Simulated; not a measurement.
# As2Mn2Rb2, a composed functional: a self-consistent calculation at fixed positions

Program: an electronic-structure code (development build), plane waves with its own PAW datasets. The cell matches entry 1521904 of the Crystallography Open Database, at 1.047 times its volume per atom.

## Input

Lengths are in Å, energies in eV and positions fractional. Keys for the starting density, mixing and convergence are left out.

```yaml
crystal:
  lattice:
    - [4.4673737, 0.0, 0.0]
    - [0.0, 4.4673737, 0.0]
    - [0.0, 0.0, 8.18747762]
  atoms:
    - { symbol: As, position: [0.0, 0.5, 0.1884] }
    - { symbol: As, position: [0.5, 0.0, 0.8116] }
    - { symbol: Mn, position: [0.0, 0.0, 0.0] }
    - { symbol: Mn, position: [0.5, 0.5, 0.0] }
    - { symbol: Rb, position: [0.0, 0.5, 0.6434] }
    - { symbol: Rb, position: [0.5, 0.0, 0.3566] }
kpoints:
  mp_grid: { grid: [4, 4, 3], shift: [0.0, 0.0, 0.0] }
magnetization:
  spin_polarized: false
scf:
  occupations: { method: gaussian, width: 0.0434 }
  lower_state_search: "off"
hamiltonian:
  pseudopotentials: { kind: paw }
  xc: { exchange: rpw86, correlation: none }
basis:
  ecutwfc: 420
```

## Result

- Free energy: -23981.2097 eV per cell, -3996.8683 eV per atom (its zero depends on the PAW datasets)
- Energy extrapolated to zero smearing: -23981.2027 eV per cell
- Valence electrons: 78
- k-points at the start of the run: 12
- Spin: not polarised

Electrons near each atom are the smooth valence density's integral over a sphere (radii in Å: As 1.40, Mn 1.40, Rb 1.40). The spheres may overlap, only waves up to 11 Å⁻¹ are summed, and the values aren't ionic charges.

| Atom | Electrons |
|---|---|
| As 1 | 14.03 |
| As 2 | 14.03 |
| Mn 3 | 14.10 |
| Mn 4 | 14.10 |
| Rb 5 | 7.47 |
| Rb 6 | 7.47 |

Long-wave Fourier components of the smooth valence density, as the integral over the cell of the density times exp(-iG·r), in electrons:

| h k l | d, Å | Re | Im |
|---|---|---|---|
| 0 0 1 | 8.188 | 29.4 | 0.00 |
| 0 0 2 | 4.094 | 4.30 | 0.00 |
| 0 1 1 | 3.922 | 0.00 | 13.2 |
| 0 1 -1 | 3.922 | 0.00 | -13.2 |
| 1 0 1 | 3.922 | 0.00 | -13.2 |
| 1 0 -1 | 3.922 | 0.00 | 13.2 |
| 1 1 0 | 3.159 | -8.36 | 0.00 |
| 1 -1 0 | 3.159 | -8.36 | 0.00 |
| 0 1 2 | 3.018 | 0.00 | 22.2 |
| 0 1 -2 | 3.018 | 0.00 | -22.2 |
| 1 0 2 | 3.018 | 0.00 | -22.2 |
| 1 0 -2 | 3.018 | 0.00 | 22.2 |
| 1 1 1 | 2.947 | 18.2 | 0.00 |
| 1 1 -1 | 2.947 | 18.2 | 0.00 |

This state isn't known to be the ground state. Spin polarisation was switched off, and a magnetic state may lie much lower.
